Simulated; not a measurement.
# TeCu2Na2O5, PBE +U: a self-consistent calculation at fixed positions

Program: an electronic-structure code (development build), plane waves with its own PAW datasets. The cell is a crystal's, with a point defect. It was generated, and needn't be a real material.

## Input

Lengths are in Å, energies in eV and positions fractional. Keys for the starting density, mixing and convergence are left out.

```yaml
crystal:
  lattice:
    - [2.747082, 4.254844, -0.129497]
    - [2.884683, -4.345349, 0.018123]
    - [2.465596, 0.054576, -5.41265]
  atoms:
    - { symbol: Te, position: [0.989198, 0.986548, 0.9771] }
    - { symbol: Cu, position: [0.660745, 0.339216, 0.995684], spin: 1.0 }
    - { symbol: Cu, position: [0.327875, 0.648003, 0.011819], spin: 1.0 }
    - { symbol: Na, position: [0.159669, 0.803967, 0.506565] }
    - { symbol: Na, position: [0.827246, 0.217341, 0.491009] }
    - { symbol: O, position: [0.375857, 0.044711, 0.788581] }
    - { symbol: O, position: [0.981805, 0.655989, 0.185867] }
    - { symbol: O, position: [0.628003, 0.962315, 0.227517] }
    - { symbol: O, position: [0.035099, 0.368519, 0.773235] }
    - { symbol: O, position: [0.238123, 0.242187, 0.181892] }
kpoints:
  mp_grid: { grid: [4, 4, 4], shift: [0.5, 0.0, 0.0] }
magnetization:
  spin_polarized: true
scf:
  occupations: { method: cold, width: 0.0265 }
hamiltonian:
  pseudopotentials: { kind: paw }
  xc: pbe
  hubbard:
    projectors: all-electron-ortho-atomic
    sites: [{ species: Cu, l: d, u_eff: 1.62 }]
basis:
  ecutwfc: 420
```

## Result

- Free energy: -26035.4469 eV per cell, -2603.5447 eV per atom (its zero depends on the PAW datasets)
- Energy extrapolated to zero smearing: -26035.4469 eV per cell
- Valence electrons: 102
- k-points at the start of the run: 32
- Spin: collinear
- Total spin moment of the cell: about 2.0 μB

Electrons near each atom are the smooth valence density's integral over a sphere (radii in Å: Te 1.40, Cu 1.40, Na 1.40, O 0.95). The spheres may overlap, only waves up to 11 Å⁻¹ are summed, and the values aren't ionic charges. The spin moments are the program's own, from other spheres that don't overlap.

| Atom | Electrons | Spin moment, μB |
|---|---|---|
| Te 1 | 14.99 | 0.04 |
| Cu 2 | 18.83 | 0.45 |
| Cu 3 | 19.00 | 0.46 |
| Na 4 | 8.48 | 0.00 |
| Na 5 | 8.53 | 0.00 |
| O 6 | 5.76 | 0.15 |
| O 7 | 5.82 | 0.15 |
| O 8 | 5.67 | 0.20 |
| O 9 | 5.70 | 0.15 |
| O 10 | 5.64 | 0.17 |

Long-wave Fourier components of the smooth valence density, as its integral over the cell times exp(-iG·r), in electrons:

| h k l | d, Å | Re | Im |
|---|---|---|---|
| 0 0 1 | 5.360 | 38.7 | -3.87 |
| 0 1 0 | 4.456 | 1.19 | -5.02 |
| 1 -1 0 | 4.296 | -17.9 | -1.26 |
| 1 0 0 | 4.288 | 6.07 | -5.12 |
| 0 1 1 | 4.270 | -4.36 | 0.29 |
| 1 0 1 | 4.233 | -7.46 | -0.55 |
| 1 -1 1 | 3.412 | 8.69 | -3.24 |
| 1 -1 -1 | 3.296 | 4.22 | 2.09 |
| 0 1 -1 | 2.943 | -15.8 | -1.28 |
| 1 0 -1 | 2.857 | -13.5 | -3.47 |
| 1 1 1 | 2.813 | 28.0 | 7.71 |
| 1 0 2 | 2.808 | -5.09 | 3.97 |
| 0 1 2 | 2.785 | -3.11 | 7.96 |
| 0 0 2 | 2.680 | 30.7 | -2.68 |

This state isn't known to be the ground state.
